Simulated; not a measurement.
# Ti4Mn4O12, PBE +U: a self-consistent calculation at fixed positions

Program: an electronic-structure code (development build), plane waves with its own PAW datasets. The cell is a known structure type with other elements put in, at an estimated volume. It was generated, and needn't be a real material.

## Input

Lengths are in Å, energies in eV and positions fractional. Keys for the starting density, mixing and convergence are left out.

```yaml
crystal:
  lattice:
    - [0.0, 6.0267643, 4.81598962]
    - [-2.60966913, 4.52007601, 0.0]
    - [5.21933827, 3.01338772, -4.81598962]
  atoms:
    - { symbol: Ti, position: [0.21074, 0.28926, 0.14463], spin: 1.0 }
    - { symbol: Ti, position: [0.71074, 0.28926, 0.64463], spin: 1.0 }
    - { symbol: Ti, position: [0.28926, 0.71074, 0.35537], spin: 1.0 }
    - { symbol: Ti, position: [0.78926, 0.71074, 0.85537], spin: 1.0 }
    - { symbol: Mn, position: [0.2928, 0.7072, 0.8536], spin: 4.5 }
    - { symbol: Mn, position: [0.7928, 0.7072, 0.3536], spin: 4.5 }
    - { symbol: Mn, position: [0.2072, 0.2928, 0.6464], spin: 4.5 }
    - { symbol: Mn, position: [0.7072, 0.2928, 0.1464], spin: 4.5 }
    - { symbol: O, position: [0.148835, 0.21577, 0.413655] }
    - { symbol: O, position: [0.648835, 0.21577, 0.913655] }
    - { symbol: O, position: [0.47846, 0.82731, 0.74328] }
    - { symbol: O, position: [0.97846, 0.82731, 0.24328] }
    - { symbol: O, position: [0.343065, 0.48656, 0.607885] }
    - { symbol: O, position: [0.843065, 0.48656, 0.107885] }
    - { symbol: O, position: [0.351165, 0.78423, 0.086345] }
    - { symbol: O, position: [0.851165, 0.78423, 0.586345] }
    - { symbol: O, position: [0.02154, 0.17269, 0.75672] }
    - { symbol: O, position: [0.52154, 0.17269, 0.25672] }
    - { symbol: O, position: [0.156935, 0.51344, 0.892115] }
    - { symbol: O, position: [0.656935, 0.51344, 0.392115] }
kpoints:
  mp_grid: { grid: [3, 5, 3], shift: [0.0, 0.0, 0.0] }
magnetization:
  spin_polarized: true
scf:
  occupations: { method: fermi_dirac }
hamiltonian:
  pseudopotentials: { kind: paw }
  xc: pbe
  hubbard:
    projectors: all-electron-ortho-atomic
    sites:
      - { species: Mn, l: d, u_eff: 3.6 }
      - { species: Ti, l: d, u_eff: 4.42 }
basis:
  ecutwfc: 420
```

## Result

- Free energy: -32397.4581 eV per cell, -1619.8729 eV per atom (its zero depends on the PAW datasets)
- Energy extrapolated to zero smearing: -32397.3613 eV per cell
- Valence electrons: 180
- k-points at the start of the run: 23 (the crystal's symmetry wasn't imposed)
- Spin: collinear
- Total spin moment of the cell: about 19.9 μB

Electrons near each atom are the smooth valence density's integral over a sphere (radii in Å: Ti 1.40, Mn 1.40, O 0.95). The spheres may overlap, only waves up to 11 Å⁻¹ are summed, and the values aren't ionic charges. The spin moments are the program's own, from other spheres that don't overlap.

| Atom | Electrons | Spin moment, μB |
|---|---|---|
| Ti 1 | 10.79 | 0.82 |
| Ti 2 | 10.79 | 0.81 |
| Ti 3 | 10.79 | 0.81 |
| Ti 4 | 10.79 | 0.82 |
| Mn 5 | 14.92 | 3.48 |
| Mn 6 | 14.93 | 3.48 |
| Mn 7 | 14.93 | 3.48 |
| Mn 8 | 14.92 | 3.48 |
| O 9 | 5.71 | -0.08 |
| O 10 | 5.72 | -0.06 |
| O 11 | 5.71 | -0.07 |
| O 12 | 5.71 | -0.09 |
| O 13 | 5.72 | -0.06 |
| O 14 | 5.71 | -0.09 |
| O 15 | 5.72 | -0.06 |
| O 16 | 5.71 | -0.08 |
| O 17 | 5.71 | -0.09 |
| O 18 | 5.71 | -0.07 |
| O 19 | 5.71 | -0.09 |
| O 20 | 5.72 | -0.06 |

Long-wave Fourier components of the smooth valence density, as its integral over the cell times exp(-iG·r), in electrons:

| h k l | d, Å | Re | Im |
|---|---|---|---|
| 1 0 -1 | 4.816 | -18.3 | 0.00 |
| 1 0 1 | 4.314 | 11.8 | 0.00 |
| 1 1 -1 | 4.314 | 11.8 | 0.00 |
| 1 1 1 | 4.314 | 11.8 | 0.00 |
| 0 0 2 | 3.832 | -26.9 | 0.00 |
| 0 1 0 | 3.832 | -26.9 | 0.00 |
| 2 1 0 | 3.832 | -26.9 | 0.00 |
| 2 1 -1 | 3.539 | 0.03 | 0.00 |
| 1 0 -2 | 3.354 | -0.09 | 0.00 |
| 0 1 -1 | 3.325 | 0.11 | 0.00 |
| 2 1 1 | 3.325 | -0.03 | 0.00 |
| 1 1 -2 | 3.089 | -0.07 | 0.00 |
| 1 1 2 | 3.089 | -0.03 | 0.00 |
| 1 0 2 | 3.013 | -0.05 | 0.00 |

This state isn't known to be the ground state.
